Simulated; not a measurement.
# Pb4Sr4, PBEsol: a self-consistent calculation at fixed positions

Program: an electronic-structure code (development build), plane waves with its own PAW datasets. The cell is strained, with displaced atoms. It was generated, and needn't be a real material.

## Input

Lengths are in Å, energies in eV and positions fractional. Keys for the starting density, mixing and convergence are left out.

```yaml
crystal:
  lattice:
    - [4.961614, -0.017895, -0.017657]
    - [2.502615, -6.009711, -0.00443]
    - [0.032711, 0.006687, -9.20141]
  atoms:
    - { symbol: Pb, position: [0.414099, 0.140671, 0.361153] }
    - { symbol: Pb, position: [0.391687, 0.160824, 0.880897] }
    - { symbol: Pb, position: [0.576671, 0.864735, 0.124805] }
    - { symbol: Pb, position: [0.627052, 0.823833, 0.658374] }
    - { symbol: Sr, position: [0.074948, 0.71527, 0.399] }
    - { symbol: Sr, position: [0.110137, 0.787871, 0.836954] }
    - { symbol: Sr, position: [0.870007, 0.240659, 0.173516] }
    - { symbol: Sr, position: [0.902996, 0.271857, 0.636327] }
kpoints:
  mp_grid: { grid: [4, 3, 2], shift: [0.5, 0.5, 0.0] }
magnetization:
  spin_polarized: false
scf:
  occupations: { method: fermi_dirac }
  lower_state_search: "off"
hamiltonian:
  pseudopotentials: { kind: paw }
  xc: pbesol
basis:
  ecutwfc: 420
```

## Result

- Free energy: -60991.0158 eV per cell, -7623.8770 eV per atom (its zero depends on the PAW datasets)
- Energy extrapolated to zero smearing: -60990.9555 eV per cell
- Valence electrons: 96
- k-points at the start of the run: 12
- Spin: not polarised

Electrons near each atom are the smooth valence density's integral over a sphere (radii in Å: Pb 1.40, Sr 1.40). The spheres may overlap, only waves up to 11 Å⁻¹ are summed, and the values aren't ionic charges.

| Atom | Electrons |
|---|---|
| Pb 1 | 12.27 |
| Pb 2 | 12.21 |
| Pb 3 | 12.22 |
| Pb 4 | 12.29 |
| Sr 5 | 8.04 |
| Sr 6 | 8.15 |
| Sr 7 | 8.09 |
| Sr 8 | 8.05 |

Long-wave Fourier components of the smooth valence density, as its integral over the cell times exp(-iG·r), in electrons:

| h k l | d, Å | Re | Im |
|---|---|---|---|
| 0 0 1 | 9.201 | -1.00 | 1.80 |
| 0 1 0 | 6.001 | 26.5 | -0.01 |
| 0 1 -1 | 5.030 | 10.6 | -0.41 |
| 0 1 1 | 5.023 | -0.32 | -2.64 |
| 0 0 2 | 4.601 | -11.3 | 0.96 |
| 1 1 0 | 4.597 | -24.1 | 0.22 |
| 1 0 0 | 4.573 | -12.3 | 1.81 |
| 1 1 1 | 4.122 | 0.97 | -1.21 |
| 1 0 1 | 4.107 | -5.26 | 0.63 |
| 1 1 -1 | 4.102 | -1.99 | -2.46 |
| 1 0 -1 | 4.084 | -6.58 | -4.45 |
| 0 1 -2 | 3.654 | -11.9 | -0.81 |
| 0 1 2 | 3.648 | 5.33 | 1.79 |
| 1 1 2 | 3.262 | -25.1 | 2.07 |

This state isn't known to be the ground state.
